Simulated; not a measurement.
# Ba2BiYS6, PBE: a self-consistent calculation at fixed positions

Program: an electronic-structure code (development build), plane waves with its own PAW datasets. The cell is disordered. It was generated, and needn't be a real material.

## Input

Lengths are in Å, energies in eV and positions fractional. Keys for the starting density, mixing and convergence are left out.

```yaml
crystal:
  lattice:
    - [7.188377, -1.034674, 1.627787]
    - [0.113728, 5.52769, 0.262217]
    - [-0.750178, 0.70515, 6.311576]
  atoms:
    - { symbol: Ba, position: [0.035799, 0.772371, 0.66824] }
    - { symbol: Ba, position: [0.580473, 0.692826, 0.381497] }
    - { symbol: Bi, position: [0.226204, 0.259906, 0.872835] }
    - { symbol: "Y", position: [0.004542, 0.347516, 0.304969] }
    - { symbol: S, position: [0.914994, 0.946651, 0.07793] }
    - { symbol: S, position: [0.433786, 0.921121, 0.767853] }
    - { symbol: S, position: [0.340984, 0.190273, 0.471364] }
    - { symbol: S, position: [0.673157, 0.264765, 0.717727] }
    - { symbol: S, position: [0.530097, 0.543614, 0.932528] }
    - { symbol: S, position: [0.675641, 0.209831, 0.100443] }
kpoints:
  mp_grid: { grid: [3, 4, 3], shift: [0.0, 0.5, 0.0] }
magnetization:
  spin_polarized: false
scf:
  occupations: { method: fermi_dirac }
  lower_state_search: "off"
hamiltonian:
  pseudopotentials: { kind: paw }
  xc: pbe
basis:
  ecutwfc: 420
```

## Result

- Free energy: -33559.6742 eV per cell, -3355.9674 eV per atom (its zero depends on the PAW datasets)
- Energy extrapolated to zero smearing: -33559.5607 eV per cell
- Valence electrons: 82
- k-points at the start of the run: 18
- Spin: not polarised

Electrons near each atom are the smooth valence density's integral over a sphere (radii in Å: Ba 1.40, Bi 1.40, Y 1.40, S 1.32). The spheres may overlap, only waves up to 11 Å⁻¹ are summed, and the values aren't ionic charges.

| Atom | Electrons |
|---|---|
| Ba 1 | 7.43 |
| Ba 2 | 7.41 |
| Bi 3 | 12.85 |
| Y 4 | 8.77 |
| S 5 | 5.29 |
| S 6 | 5.36 |
| S 7 | 5.31 |
| S 8 | 5.24 |
| S 9 | 5.32 |
| S 10 | 5.28 |

Long-wave Fourier components of the smooth valence density, as its integral over the cell times exp(-iG·r), in electrons:

| h k l | d, Å | Re | Im |
|---|---|---|---|
| 1 0 0 | 7.357 | -0.99 | -4.74 |
| 0 0 1 | 6.283 | 4.30 | 7.83 |
| 0 1 0 | 5.426 | -0.40 | -14.2 |
| 1 0 1 | 5.049 | 11.5 | -5.76 |
| 1 -1 0 | 4.651 | 9.77 | 1.44 |
| 1 0 -1 | 4.546 | -11.1 | 3.92 |
| 0 1 1 | 4.491 | 1.59 | -3.88 |
| 1 1 0 | 4.129 | -6.99 | -4.01 |
| 1 -1 -1 | 3.880 | -4.00 | 1.24 |
| 0 1 -1 | 3.807 | 1.53 | -10.9 |
| 1 1 1 | 3.788 | -2.64 | 3.29 |
| 2 0 0 | 3.679 | 5.58 | -7.27 |
| 1 -1 1 | 3.611 | 16.9 | 5.39 |
| 2 0 1 | 3.332 | -5.09 | -8.51 |

This state isn't known to be the ground state.
